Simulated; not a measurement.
# Tl2Ir, r2SCAN0: a self-consistent calculation at fixed positions

Program: an electronic-structure code (development build), plane waves with its own PAW datasets. The cell is a known structure type with other elements put in, at an estimated volume. It was generated, and needn't be a real material.

## Input

Lengths are in Å, energies in eV and positions fractional. Keys for the starting density, mixing and convergence are left out.

```yaml
crystal:
  lattice:
    - [2.004831, 3.472468, 0.0]
    - [-2.004831, 3.472468, 0.0]
    - [0.0, 0.0, 5.035831]
  atoms:
    - { symbol: Tl, position: [0.3333, 0.3334, 0.5] }
    - { symbol: Tl, position: [0.6666, 0.6667, 0.5] }
    - { symbol: Ir, position: [0.0, 0.0, 0.0] }
kpoints:
  mp_grid: { grid: [4, 4, 2], shift: [0, 0, 0] }
magnetization:
  spin_polarized: false
scf:
  occupations: { method: methfessel_paxton, width: 0.0187 }
hamiltonian:
  pseudopotentials: { kind: paw }
  xc: r2scan0
basis:
  ecutwfc: 500
```

## Result

The hybrid ran on the mesh above. Its free energy and density were then corrected to a 5×5×4 mesh, by adding the change that an r2SCAN run showed between the two meshes.

- Free energy: -34846.8546 eV per cell, -11615.6182 eV per atom (its zero depends on the PAW datasets)
- Valence electrons: 43
- k-points at the start of the run: 14
- Spin: not polarised

Electrons near each atom are the smooth valence density's integral over a sphere (radii in Å: Tl 1.40, Ir 1.40). The spheres may overlap, only waves up to 11 Å⁻¹ are summed, and the values aren't ionic charges.

| Atom | Electrons |
|---|---|
| Tl 1 | 12.04 |
| Tl 2 | 12.04 |
| Ir 3 | 15.53 |

Long-wave Fourier components of the smooth valence density, as its integral over the cell times exp(-iG·r), in electrons:

| h k l | d, Å | Re | Im |
|---|---|---|---|
| 0 0 1 | 5.036 | -6.17 | 0.00 |
| 0 1 0 | 3.473 | 3.43 | 0.00 |
| 1 0 0 | 3.473 | 3.43 | 0.00 |
| 1 1 0 | 3.473 | 3.45 | 0.00 |
| 0 1 1 | 2.859 | 16.0 | 0.00 |
| 0 1 -1 | 2.859 | 16.0 | 0.00 |
| 1 0 1 | 2.859 | 16.0 | 0.00 |
| 1 0 -1 | 2.859 | 16.0 | 0.00 |
| 1 1 1 | 2.859 | 16.0 | 0.00 |
| 1 1 -1 | 2.859 | 16.0 | 0.00 |
| 0 0 2 | 2.518 | 19.4 | 0.00 |
| 0 1 2 | 2.038 | 1.96 | 0.00 |
| 0 1 -2 | 2.038 | 1.96 | 0.00 |
| 1 0 2 | 2.038 | 1.96 | 0.00 |

This state isn't known to be the ground state.
